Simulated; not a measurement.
# KCs, r2SCAN: a self-consistent calculation at fixed positions

Program: an electronic-structure code (development build), plane waves with its own PAW datasets. The cell is a known structure type with other elements put in, then strained and with its atoms displaced. It was generated, and needn't be a real material.

## Input

Lengths are in Å, energies in eV and positions fractional. Keys for the starting density, mixing and convergence are left out.

```yaml
crystal:
  lattice:
    - [-0.026838, 3.696437, 3.629541]
    - [3.670405, -0.0305, 3.633203]
    - [3.651884, 3.681577, -0.011978]
  atoms:
    - { symbol: K, position: [0.075188, 0.89947, 0.036542] }
    - { symbol: Cs, position: [0.565577, 0.438635, 0.517935] }
kpoints:
  mp_grid: { grid: [4, 4, 4], shift: [0.5, 0.0, 0.5] }
magnetization:
  spin_polarized: false
scf:
  occupations: { method: fermi_dirac }
  lower_state_search: "off"
hamiltonian:
  pseudopotentials: { kind: paw }
  xc: r2scan
basis:
  ecutwfc: 500
```

## Result

- Free energy: -7227.2547 eV per cell, -3613.6274 eV per atom (its zero depends on the PAW datasets)
- Energy extrapolated to zero smearing: -7227.2144 eV per cell
- Valence electrons: 18
- k-points at the start of the run: 32
- Spin: not polarised

Electrons near each atom are the smooth valence density's integral over a sphere (radii in Å: K 1.40, Cs 1.40). The spheres may overlap, only waves up to 11 Å⁻¹ are summed, and the values aren't ionic charges.

| Atom | Electrons |
|---|---|
| K 1 | 7.85 |
| Cs 2 | 6.69 |

Long-wave Fourier components of the smooth valence density, as its integral over the cell times exp(-iG·r), in electrons:

| h k l | d, Å | Re | Im |
|---|---|---|---|
| 0 1 0 | 4.260 | 0.56 | 1.90 |
| 1 0 0 | 4.254 | 1.14 | -0.92 |
| 0 0 1 | 4.232 | 1.30 | -0.89 |
| 1 1 1 | 4.213 | 1.47 | 0.23 |
| 1 0 1 | 3.704 | 7.96 | -5.79 |
| 0 1 1 | 3.674 | 9.22 | 3.35 |
| 1 1 0 | 3.637 | 9.67 | 0.81 |
| 1 -1 0 | 2.625 | 3.52 | -5.52 |
| 0 1 -1 | 2.601 | 4.72 | 4.34 |
| 1 1 2 | 2.593 | 6.22 | -1.82 |
| 2 1 1 | 2.590 | 5.52 | -3.35 |
| 1 0 -1 | 2.588 | 6.23 | -1.66 |
| 1 2 1 | 2.582 | 5.69 | 2.82 |
| 1 -1 1 | 2.238 | 0.09 | -2.54 |

This state isn't known to be the ground state.
